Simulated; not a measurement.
# S2N3CBH4, a composed functional: a self-consistent calculation at fixed positions

Program: an electronic-structure code (development build), plane waves with its own PAW datasets. The system is an isolated atom, molecule or cluster in a periodic box.

## Input

Lengths are in Å, energies in eV and positions fractional. Keys for the starting density, mixing and convergence are left out.

```yaml
crystal:
  lattice:
    - [15.735345, 0.0, 0.0]
    - [0.0, 14.429748, 0.0]
    - [0.0, 0.0, 14.378257]
  atoms:
    - { symbol: S, position: [0.577617682, 0.423524946, 0.595059886] }
    - { symbol: "N", position: [0.5534645, 0.379704245, 0.482621839] }
    - { symbol: C, position: [0.477836045, 0.446796912, 0.458918392] }
    - { symbol: "N", position: [0.486348583, 0.529483209, 0.436427998] }
    - { symbol: B, position: [0.414888353, 0.58490859, 0.40332312] }
    - { symbol: "N", position: [0.625676985, 0.403492261, 0.422625333] }
    - { symbol: S, position: [0.330489521, 0.639607938, 0.361682688] }
    - { symbol: H, position: [0.505045834, 0.390577056, 0.638317312] }
    - { symbol: H, position: [0.419162398, 0.407776755, 0.441516594] }
    - { symbol: H, position: [0.636692443, 0.474405354, 0.436292341] }
    - { symbol: H, position: [0.669510479, 0.360392062, 0.445523657] }
kpoints:
  mp_grid: { grid: [1, 1, 1], shift: [0.0, 0.0, 0.0] }
magnetization:
  spin_polarized: false
scf:
  occupations: { method: gaussian, width: 0.0201 }
  lower_state_search: "off"
hamiltonian:
  pseudopotentials: { kind: paw }
  xc:
    exchange: { pbe: { weight: 1.0, kappa: 0.666, mu: 0.2557 } }
    correlation: { pbe: { weight: 1.0, beta: 0.0383 } }
basis:
  ecutwfc: 420
```

## Result

- Free energy: -3456.0088 eV per cell, -314.1826 eV per atom (its zero depends on the PAW datasets)
- Energy extrapolated to zero smearing: -3456.0088 eV per cell
- Valence electrons: 38
- k-points at the start of the run: 1
- Spin: not polarised

Electrons near each atom are the smooth valence density's integral over a sphere (radii in Å: S 1.32, N 1.02, C 1.06, B 1.15, H 0.66). The spheres may overlap, only waves up to 11 Å⁻¹ are summed, and the values aren't ionic charges.

| Atom | Electrons |
|---|---|
| S 1 | 5.64 |
| N 2 | 5.19 |
| C 3 | 4.76 |
| N 4 | 5.44 |
| B 5 | 3.41 |
| N 6 | 5.41 |
| S 7 | 5.45 |
| H 8 | 0.73 |
| H 9 | 0.85 |
| H 10 | 0.90 |
| H 11 | 1.02 |

Long-wave Fourier components of the smooth valence density, as its integral over the cell times exp(-iG·r), in electrons:

| h k l | d, Å | Re | Im |
|---|---|---|---|
| 1 0 0 | 15.735 | -30.3 | 1.43 |
| 0 1 0 | 14.430 | -30.5 | -5.22 |
| 0 0 1 | 14.378 | -31.7 | -8.94 |
| 1 1 0 | 10.635 | 34.1 | 3.96 |
| 1 -1 0 | 10.635 | 15.6 | -7.77 |
| 1 0 1 | 10.614 | 21.6 | 3.08 |
| 1 0 -1 | 10.614 | 30.1 | -8.19 |
| 0 1 1 | 10.185 | 29.6 | 12.5 |
| 0 1 -1 | 10.185 | 21.8 | -0.74 |
| 1 1 1 | 8.550 | -27.9 | -11.5 |
| 1 1 -1 | 8.550 | -28.9 | 4.74 |
| 1 -1 1 | 8.550 | -9.09 | 7.56 |
| 1 -1 -1 | 8.550 | -19.5 | 9.02 |
| 2 0 0 | 7.868 | 14.0 | -4.50 |

This state isn't known to be the ground state.
